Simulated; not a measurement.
# Si2As2Ta2, r2SCAN: a self-consistent calculation at fixed positions

Program: an electronic-structure code (development build), plane waves with its own PAW datasets. The cell is strained, with displaced atoms. It was generated, and needn't be a real material.

## Input

Lengths are in Å, energies in eV and positions fractional. Keys for the starting density, mixing and convergence are left out.

```yaml
crystal:
  lattice:
    - [3.53524, -0.028817, -0.068701]
    - [-0.028817, 3.568598, 0.055139]
    - [-0.154268, 0.123814, 7.7618]
  atoms:
    - { symbol: Si, position: [0.00705, 0.98596, 0.000444] }
    - { symbol: Si, position: [0.501157, 0.501879, 0.990443] }
    - { symbol: As, position: [0.500275, 0.953381, 0.611841] }
    - { symbol: As, position: [0.985809, 0.491318, 0.387143] }
    - { symbol: Ta, position: [0.503157, 0.031519, 0.245603] }
    - { symbol: Ta, position: [9.1e-05, 0.489221, 0.743891] }
kpoints:
  mp_grid: { grid: [5, 5, 3], shift: [0.5, 0.5, 0.5] }
magnetization:
  spin_polarized: false
scf:
  occupations: { method: gaussian, width: 0.1688 }
  lower_state_search: "off"
hamiltonian:
  pseudopotentials: { kind: paw }
  xc: r2scan
basis:
  ecutwfc: 500
```

## Result

- Free energy: -30898.7429 eV per cell, -5149.7905 eV per atom (its zero depends on the PAW datasets)
- Energy extrapolated to zero smearing: -30898.7359 eV per cell
- Valence electrons: 64
- k-points at the start of the run: 38
- Spin: not polarised

Electrons near each atom are the smooth valence density's integral over a sphere (radii in Å: Si 1.40, As 1.40, Ta 1.40). The spheres may overlap, only waves up to 11 Å⁻¹ are summed, and the values aren't ionic charges.

| Atom | Electrons |
|---|---|
| Si 1 | 3.82 |
| Si 2 | 3.84 |
| As 3 | 14.29 |
| As 4 | 14.27 |
| Ta 5 | 11.32 |
| Ta 6 | 11.35 |

Long-wave Fourier components of the smooth valence density, as its integral over the cell times exp(-iG·r), in electrons:

| h k l | d, Å | Re | Im |
|---|---|---|---|
| 0 0 1 | 7.755 | -14.8 | 0.11 |
| 0 0 2 | 3.877 | -9.42 | -0.87 |
| 0 1 0 | 3.567 | -0.61 | 0.66 |
| 1 0 0 | 3.533 | -0.04 | 1.09 |
| 0 1 1 | 3.279 | -2.58 | -2.78 |
| 1 0 -1 | 3.263 | -1.16 | -1.43 |
| 0 1 -1 | 3.203 | 4.03 | -1.02 |
| 1 0 1 | 3.169 | 0.35 | -0.37 |
| 0 1 2 | 2.667 | 3.22 | -16.1 |
| 1 0 -2 | 2.663 | 0.67 | -18.2 |
| 0 1 -2 | 2.586 | -2.82 | 19.3 |
| 0 0 3 | 2.585 | 10.7 | 0.19 |
| 1 0 2 | 2.562 | -0.90 | 17.6 |
| 1 -1 0 | 2.530 | -26.6 | 1.60 |

This state isn't known to be the ground state.
